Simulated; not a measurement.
# N2Si2W6, PBEsol +U: a self-consistent calculation at fixed positions

Program: an electronic-structure code (development build), plane waves with its own PAW datasets. The cell is a known structure type with other elements put in, at an estimated volume. It was generated, and needn't be a real material.

## Input

Lengths are in Å, energies in eV and positions fractional. Keys for the starting density, mixing and convergence are left out.

```yaml
crystal:
  lattice:
    - [4.254323, 4.254323, 0.0]
    - [0.0, 4.254323, 4.254323]
    - [4.254323, 0.0, 4.254323]
  atoms:
    - { symbol: "N", position: [0.0, 0.0, 0.0] }
    - { symbol: "N", position: [0.5, 0.5, 0.5] }
    - { symbol: Si, position: [0.25, 0.25, 0.25] }
    - { symbol: Si, position: [0.75, 0.75, 0.75] }
    - { symbol: W, position: [0.0, 0.5, 0.0] }
    - { symbol: W, position: [0.5, 0.0, 0.5] }
    - { symbol: W, position: [0.0, 0.0, 0.5] }
    - { symbol: W, position: [0.5, 0.5, 0.0] }
    - { symbol: W, position: [0.0, 0.5, 0.5] }
    - { symbol: W, position: [0.5, 0.0, 0.0] }
kpoints:
  mp_grid: { grid: [4, 4, 4], shift: [0.0, 0.0, 0.0] }
magnetization:
  spin_polarized: true
scf:
  occupations: { method: fermi_dirac, width: 0.1098 }
hamiltonian:
  pseudopotentials: { kind: paw }
  xc: pbesol
  hubbard:
    projectors: all-electron-ortho-atomic
    sites: [{ species: W, l: d, u_eff: 1.2 }]
    double_counting: amf
basis:
  ecutwfc: 420
```

## Result

- Free energy: -63511.8478 eV per cell, -6351.1848 eV per atom (its zero depends on the PAW datasets)
- Energy extrapolated to zero smearing: -63511.7089 eV per cell
- Valence electrons: 102
- k-points at the start of the run: 8
- Spin: collinear, with every site's spin moment under 0.01 μB

Electrons near each atom are the smooth valence density's integral over a sphere (radii in Å: N 1.02, Si 1.40, W 1.40). The spheres may overlap, only waves up to 11 Å⁻¹ are summed, and the values aren't ionic charges.

| Atom | Electrons |
|---|---|
| N 1 | 4.20 |
| N 2 | 4.20 |
| Si 3 | 6.82 |
| Si 4 | 6.82 |
| W 5 | 12.75 |
| W 6 | 12.75 |
| W 7 | 12.75 |
| W 8 | 12.75 |
| W 9 | 12.75 |
| W 10 | 12.75 |

Long-wave Fourier components of the smooth valence density, as its integral over the cell times exp(-iG·r), in electrons:

| h k l | d, Å | Re | Im |
|---|---|---|---|
| 0 1 1 | 4.254 | -16.4 | 0.00 |
| 1 0 1 | 4.254 | -16.4 | 0.00 |
| 1 1 0 | 4.254 | -16.4 | 0.00 |
| 0 1 -1 | 3.008 | -5.46 | 0.00 |
| 1 0 -1 | 3.008 | -5.46 | 0.00 |
| 1 1 2 | 3.008 | -5.46 | 0.00 |
| 1 2 1 | 3.008 | -5.46 | 0.00 |
| 1 -1 0 | 3.008 | -5.46 | 0.00 |
| 2 1 1 | 3.008 | -5.46 | 0.00 |
| 0 0 2 | 2.456 | 37.6 | 0.00 |
| 0 2 0 | 2.456 | 37.6 | 0.00 |
| 2 0 0 | 2.456 | 37.6 | 0.00 |
| 2 2 2 | 2.456 | 37.6 | 0.00 |
| 0 2 2 | 2.127 | 31.1 | 0.00 |

This state isn't known to be the ground state.
